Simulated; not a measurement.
# F6ReK2, a composed functional +U: a self-consistent calculation at fixed positions

Program: an electronic-structure code (development build), plane waves with its own PAW datasets. The cell is a slab in vacuum. It was generated, and needn't be a real material.

## Input

Lengths are in Å, energies in eV and positions fractional. Keys for the starting density, mixing and convergence are left out.

```yaml
crystal:
  lattice:
    - [5.701606, 0.0, 0.0]
    - [0.158644, 4.73228, 0.0]
    - [0.0, 0.0, 14.858407]
  atoms:
    - { symbol: F, position: [0.004205, 0.812052, 0.241892] }
    - { symbol: F, position: [0.476898, 0.800792, 0.254205] }
    - { symbol: F, position: [0.242071, 0.758756, 0.060815] }
    - { symbol: F, position: [0.487309, 0.235433, 0.121954] }
    - { symbol: F, position: [0.274358, 0.298028, 0.304263] }
    - { symbol: F, position: [0.010212, 0.245518, 0.127986] }
    - { symbol: Re, position: [0.231313, 0.033262, 0.178266] }
    - { symbol: K, position: [0.769594, 0.352663, 0.313409] }
    - { symbol: K, position: [0.754942, 0.694006, 0.060343] }
kpoints:
  mp_grid: { grid: [3, 4, 1], shift: [0.0, 0.5, 0.0] }
magnetization:
  spin_polarized: true
scf:
  occupations: { method: fermi_dirac }
hamiltonian:
  pseudopotentials: { kind: paw }
  xc: { exchange: slater, correlation: lda }
  hubbard:
    projectors: all-electron-ortho-atomic
    sites: [{ species: Re, l: d, u_eff: 3.21 }]
basis:
  ecutwfc: 420
```

## Result

- Free energy: -18362.5716 eV per cell, -2040.2857 eV per atom (its zero depends on the PAW datasets)
- Energy extrapolated to zero smearing: -18362.5716 eV per cell
- Valence electrons: 75
- k-points at the start of the run: 6
- Spin: collinear
- Total spin moment of the cell: about 3.0 μB

Electrons near each atom are the smooth valence density's integral over a sphere (radii in Å: F 0.96, Re 1.40, K 1.40). The spheres may overlap, only waves up to 11 Å⁻¹ are summed, and the values aren't ionic charges. The spin moments are the program's own, from other spheres that don't overlap.

| Atom | Electrons | Spin moment, μB |
|---|---|---|
| F 1 | 6.71 | 0.08 |
| F 2 | 6.66 | 0.06 |
| F 3 | 6.62 | 0.02 |
| F 4 | 6.70 | 0.08 |
| F 5 | 6.60 | 0.00 |
| F 6 | 6.84 | 0.13 |
| Re 7 | 14.05 | 1.13 |
| K 8 | 7.78 | 0.00 |
| K 9 | 7.78 | 0.00 |

Eigenvalues of the Hubbard occupation matrices (spin up; spin down):

- Re 7 5d: 0.32 0.33 0.98 0.99 0.99; 0.16 0.18 0.21 0.26 0.30

Long-wave Fourier components of the smooth valence density, as the integral over the cell of the density times exp(-iG·r), in electrons:

| h k l | d, Å | Re | Im |
|---|---|---|---|
| 0 0 1 | 14.858 | 25.1 | -57.3 |
| 0 0 2 | 7.429 | -22.0 | -24.5 |
| 1 0 0 | 5.698 | 1.75 | -13.1 |
| 1 0 1 | 5.321 | -10.4 | -7.23 |
| 1 0 -1 | 5.321 | 13.2 | -4.41 |
| 0 0 3 | 4.953 | -2.99 | -0.05 |
| 0 1 0 | 4.732 | 8.16 | -1.77 |
| 1 0 2 | 4.521 | -10.4 | 5.80 |
| 1 0 -2 | 4.521 | 9.06 | 10.5 |
| 0 1 1 | 4.509 | 0.66 | -2.34 |
| 0 1 -1 | 4.509 | 10.5 | 14.3 |
| 0 1 2 | 3.991 | -5.69 | -4.69 |
| 0 1 -2 | 3.991 | -9.54 | 17.6 |
| 1 0 3 | 3.738 | 0.43 | 10.3 |

This state isn't known to be the ground state.
